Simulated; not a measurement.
# Si2Tm2Cu2, PBE: a self-consistent calculation at fixed positions

Program: an electronic-structure code (development build), plane waves with its own PAW datasets. The cell matches entry 1542220 of the Crystallography Open Database, at 1.003 times its volume per atom.

## Input

Lengths are in Å, energies in eV and positions fractional. Keys for the starting density, mixing and convergence are left out.

```yaml
crystal:
  lattice:
    - [4.138609, 0.0, 0.0]
    - [-2.069304, 3.584141, 0.0]
    - [0.0, 0.0, 7.179996]
  atoms:
    - { symbol: Si, position: [0.3333, 0.6667, 0.75] }
    - { symbol: Si, position: [0.6666, 0.3333, 0.25] }
    - { symbol: Tm, position: [0.0, 0.0, 0.0] }
    - { symbol: Tm, position: [0.0, 0.0, 0.5] }
    - { symbol: Cu, position: [0.3333, 0.6667, 0.25] }
    - { symbol: Cu, position: [0.6666, 0.3333, 0.75] }
kpoints:
  mp_grid: { grid: [5, 5, 3], shift: [0.0, 0.0, 0.5] }
magnetization:
  spin_polarized: false
scf:
  occupations: { method: fermi_dirac }
  lower_state_search: "off"
hamiltonian:
  pseudopotentials: { kind: paw }
  xc: pbe
basis:
  ecutwfc: 420
```

## Result

- Free energy: -40347.9030 eV per cell, -6724.6505 eV per atom (its zero depends on the PAW datasets)
- Energy extrapolated to zero smearing: -40347.5155 eV per cell
- Valence electrons: 92
- k-points at the start of the run: 18
- Spin: not polarised

Electrons near each atom are the smooth valence density's integral over a sphere (radii in Å: Si 1.40, Tm 1.40, Cu 1.40). The spheres may overlap, only waves up to 11 Å⁻¹ are summed, and the values aren't ionic charges.

| Atom | Electrons |
|---|---|
| Si 1 | 3.48 |
| Si 2 | 3.48 |
| Tm 3 | 20.94 |
| Tm 4 | 20.94 |
| Cu 5 | 18.85 |
| Cu 6 | 18.85 |

Long-wave Fourier components of the smooth valence density, as its integral over the cell times exp(-iG·r), in electrons:

| h k l | d, Å | Re | Im |
|---|---|---|---|
| 0 0 2 | 3.590 | -0.04 | 0.00 |
| 0 1 0 | 3.584 | 17.2 | 0.00 |
| 1 0 0 | 3.584 | 17.2 | -0.01 |
| 1 -1 0 | 3.584 | 17.2 | -0.01 |
| 0 1 1 | 3.207 | 23.7 | 0.00 |
| 0 1 -1 | 3.207 | -23.7 | 0.00 |
| 1 0 1 | 3.207 | -23.7 | -0.01 |
| 1 0 -1 | 3.207 | 23.7 | 0.01 |
| 1 -1 1 | 3.207 | 23.7 | 0.01 |
| 1 -1 -1 | 3.207 | -23.7 | -0.01 |
| 0 1 2 | 2.536 | 42.2 | 0.00 |
| 0 1 -2 | 2.536 | 42.2 | 0.00 |
| 1 0 2 | 2.536 | 42.2 | 0.00 |
| 1 0 -2 | 2.536 | 42.2 | 0.00 |

This state isn't known to be the ground state.
